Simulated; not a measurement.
# CeSi2Be2C, r2SCAN: a self-consistent calculation at fixed positions

Program: an electronic-structure code (development build), plane waves with its own PAW datasets. The cell is a known structure type with other elements put in, then strained and with its atoms displaced. It was generated, and needn't be a real material.

## Input

Lengths are in Å, energies in eV and positions fractional. Keys for the starting density, mixing and convergence are left out.

```yaml
crystal:
  lattice:
    - [4.009345, -0.019291, -0.018144]
    - [-0.019291, 3.913652, -0.04213]
    - [-0.023899, -0.055491, 5.299655]
  atoms:
    - { symbol: Ce, position: [0.968673, 0.000294, 0.004562] }
    - { symbol: Si, position: [0.479161, 0.530435, 0.246544] }
    - { symbol: Si, position: [0.479048, 0.512373, 0.788066] }
    - { symbol: Be, position: [0.015076, 0.475691, 0.486366] }
    - { symbol: Be, position: [0.477966, 0.995943, 0.504862] }
    - { symbol: C, position: [0.025926, 0.992097, 0.497875] }
kpoints:
  mp_grid: { grid: [5, 5, 4], shift: [0.5, 0.0, 0.0] }
magnetization:
  spin_polarized: false
scf:
  occupations: { method: fermi_dirac }
  lower_state_search: "off"
hamiltonian:
  pseudopotentials: { kind: paw }
  xc: r2scan
basis:
  ecutwfc: 500
```

## Result

- Free energy: -8305.2025 eV per cell, -1384.2004 eV per atom (its zero depends on the PAW datasets)
- Energy extrapolated to zero smearing: -8305.1272 eV per cell
- Valence electrons: 28
- k-points at the start of the run: 51
- Spin: not polarised

Electrons near each atom are the smooth valence density's integral over a sphere (radii in Å: Ce 1.40, Si 1.40, Be 1.31, C 1.06). The spheres may overlap, only waves up to 11 Å⁻¹ are summed, and the values aren't ionic charges.

| Atom | Electrons |
|---|---|
| Ce 1 | 9.40 |
| Si 2 | 3.52 |
| Si 3 | 3.44 |
| Be 4 | 2.20 |
| Be 5 | 2.25 |
| C 6 | 3.68 |

Long-wave Fourier components of the smooth valence density, as its integral over the cell times exp(-iG·r), in electrons:

| h k l | d, Å | Re | Im |
|---|---|---|---|
| 0 0 1 | 5.299 | 3.17 | -0.44 |
| 1 0 0 | 4.009 | 5.74 | 0.08 |
| 0 1 0 | 3.913 | 5.87 | 0.54 |
| 1 0 -1 | 3.211 | 2.03 | 1.78 |
| 1 0 1 | 3.183 | 2.01 | 1.33 |
| 0 1 -1 | 3.180 | 1.92 | 0.05 |
| 0 1 1 | 3.116 | 2.09 | -0.08 |
| 1 -1 0 | 2.814 | 6.91 | 0.88 |
| 1 1 0 | 2.787 | 6.84 | 0.36 |
| 0 0 2 | 2.649 | 4.87 | 0.23 |
| 1 -1 1 | 2.494 | 1.96 | 0.89 |
| 1 1 -1 | 2.488 | 1.86 | 1.00 |
| 1 -1 -1 | 2.476 | 1.68 | 1.07 |
| 1 1 1 | 2.445 | 1.62 | 0.75 |

This state isn't known to be the ground state.
